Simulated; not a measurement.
# Tb2Pt4, PBE: a self-consistent calculation at fixed positions

Program: an electronic-structure code (development build), plane waves with its own PAW datasets. The cell is a known structure type with other elements put in, at an estimated volume. It was generated, and needn't be a real material.

## Input

Lengths are in Å, energies in eV and positions fractional. Keys for the starting density, mixing and convergence are left out.

```yaml
crystal:
  lattice:
    - [0.0, 3.86016214, 3.86016214]
    - [3.86016214, 0.0, 3.86016214]
    - [3.86016214, 3.86016214, 0.0]
  atoms:
    - { symbol: Tb, position: [0.0, 0.0, 0.0] }
    - { symbol: Tb, position: [0.25, 0.25, 0.25] }
    - { symbol: Pt, position: [0.625, 0.625, 0.625] }
    - { symbol: Pt, position: [0.125, 0.625, 0.625] }
    - { symbol: Pt, position: [0.625, 0.625, 0.125] }
    - { symbol: Pt, position: [0.625, 0.125, 0.625] }
kpoints:
  mp_grid: { grid: [4, 4, 4], shift: [0.0, 0.0, 0.0] }
magnetization:
  spin_polarized: true
scf:
  occupations: { method: fermi_dirac }
hamiltonian:
  pseudopotentials: { kind: paw }
  xc: pbe
basis:
  ecutwfc: 420
```

## Result

- Free energy: -69986.2419 eV per cell, -11664.3736 eV per atom (its zero depends on the PAW datasets)
- Energy extrapolated to zero smearing: -69986.0503 eV per cell
- Valence electrons: 110
- k-points at the start of the run: 8
- Spin: collinear
- Total spin moment of the cell: about 11.7 μB

Electrons near each atom are the smooth valence density's integral over a sphere (radii in Å: Tb 1.40, Pt 1.40). The spheres may overlap, only waves up to 11 Å⁻¹ are summed, and the values aren't ionic charges. The spin moments are the program's own, from other spheres that don't overlap.

| Atom | Electrons | Spin moment, μB |
|---|---|---|
| Tb 1 | 16.76 | 5.79 |
| Tb 2 | 16.76 | 5.79 |
| Pt 3 | 17.07 | 0.01 |
| Pt 4 | 17.07 | 0.01 |
| Pt 5 | 17.07 | 0.01 |
| Pt 6 | 17.07 | 0.01 |

Long-wave Fourier components of the smooth valence density, as its integral over the cell times exp(-iG·r), in electrons:

| h k l | d, Å | Re | Im |
|---|---|---|---|
| 0 1 0 | 4.457 | -5.43 | 5.43 |
| 1 0 0 | 4.457 | -5.43 | 5.43 |
| 0 0 1 | 4.457 | -5.43 | 5.43 |
| 1 1 1 | 4.457 | -5.43 | -5.43 |
| 1 -1 0 | 2.729 | 21.2 | 0.00 |
| 0 1 -1 | 2.729 | 21.2 | 0.00 |
| 1 0 -1 | 2.729 | 21.2 | 0.00 |
| 1 2 1 | 2.729 | 21.2 | 0.00 |
| 2 1 1 | 2.729 | 21.2 | 0.00 |
| 1 1 2 | 2.729 | 21.2 | 0.00 |
| 0 2 1 | 2.328 | 20.6 | 20.6 |
| 2 0 1 | 2.328 | 20.6 | 20.6 |
| 1 1 -1 | 2.328 | 20.6 | -20.6 |
| 1 2 0 | 2.328 | 20.6 | 20.6 |

This state isn't known to be the ground state. An open f shell has many self-consistent states, and a run often ends in a higher one.
